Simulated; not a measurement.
# Si2Y2Pd2, r2SCAN: a self-consistent calculation at fixed positions

Program: an electronic-structure code (development build), plane waves with its own PAW datasets. The cell is a known structure type with other elements put in, then strained and with its atoms displaced. It was generated, and needn't be a real material.

## Input

Lengths are in Å, energies in eV and positions fractional. Keys for the starting density, mixing and convergence are left out.

```yaml
crystal:
  lattice:
    - [4.200203, -0.008413, 0.003822]
    - [-2.107387, 3.649418, 0.005849]
    - [0.006727, 0.015768, 7.49856]
  atoms:
    - { symbol: Si, position: [0.37786, 0.696584, 0.810428] }
    - { symbol: Si, position: [0.725109, 0.3794, 0.276522] }
    - { symbol: "Y", position: [0.96964, 0.95314, 0.980281] }
    - { symbol: "Y", position: [0.013152, 0.04395, 0.506354] }
    - { symbol: Pd, position: [0.313958, 0.698007, 0.243274] }
    - { symbol: Pd, position: [0.689734, 0.373337, 0.749966] }
kpoints:
  mp_grid: { grid: [5, 5, 3], shift: [0.5, 0.5, 0.5] }
magnetization:
  spin_polarized: false
scf:
  occupations: { method: fermi_dirac, width: 0.0337 }
  lower_state_search: "off"
hamiltonian:
  pseudopotentials: { kind: paw }
  xc: r2scan
basis:
  ecutwfc: 500
```

## Result

- Free energy: -22973.5605 eV per cell, -3828.9267 eV per atom (its zero depends on the PAW datasets)
- Energy extrapolated to zero smearing: -22973.5526 eV per cell
- Valence electrons: 66
- k-points at the start of the run: 38
- Spin: not polarised

Electrons near each atom are the smooth valence density's integral over a sphere (radii in Å: Si 1.40, Y 1.40, Pd 1.40). The spheres may overlap, only waves up to 11 Å⁻¹ are summed, and the values aren't ionic charges.

| Atom | Electrons |
|---|---|
| Si 1 | 3.71 |
| Si 2 | 3.71 |
| Y 3 | 9.04 |
| Y 4 | 8.83 |
| Pd 5 | 17.62 |
| Pd 6 | 17.62 |

Long-wave Fourier components of the smooth valence density, as its integral over the cell times exp(-iG·r), in electrons:

| h k l | d, Å | Re | Im |
|---|---|---|---|
| 0 0 1 | 7.498 | 1.35 | 1.39 |
| 0 0 2 | 3.749 | -17.1 | 1.92 |
| 1 -1 0 | 3.646 | -4.44 | -2.61 |
| 0 1 0 | 3.645 | -3.18 | 3.74 |
| 1 0 0 | 3.633 | 0.99 | 1.31 |
| 0 1 1 | 3.284 | 18.2 | 1.18 |
| 1 -1 -1 | 3.279 | -17.8 | -6.11 |
| 1 -1 1 | 3.278 | 17.0 | 4.81 |
| 1 0 1 | 3.274 | -21.6 | 0.90 |
| 0 1 -1 | 3.273 | -18.5 | 7.66 |
| 1 0 -1 | 3.265 | 20.3 | 0.05 |
| 0 1 2 | 2.619 | 19.5 | -1.66 |
| 1 -1 -2 | 2.614 | 20.4 | 2.07 |
| 1 0 2 | 2.614 | 15.7 | 0.66 |

This state isn't known to be the ground state.
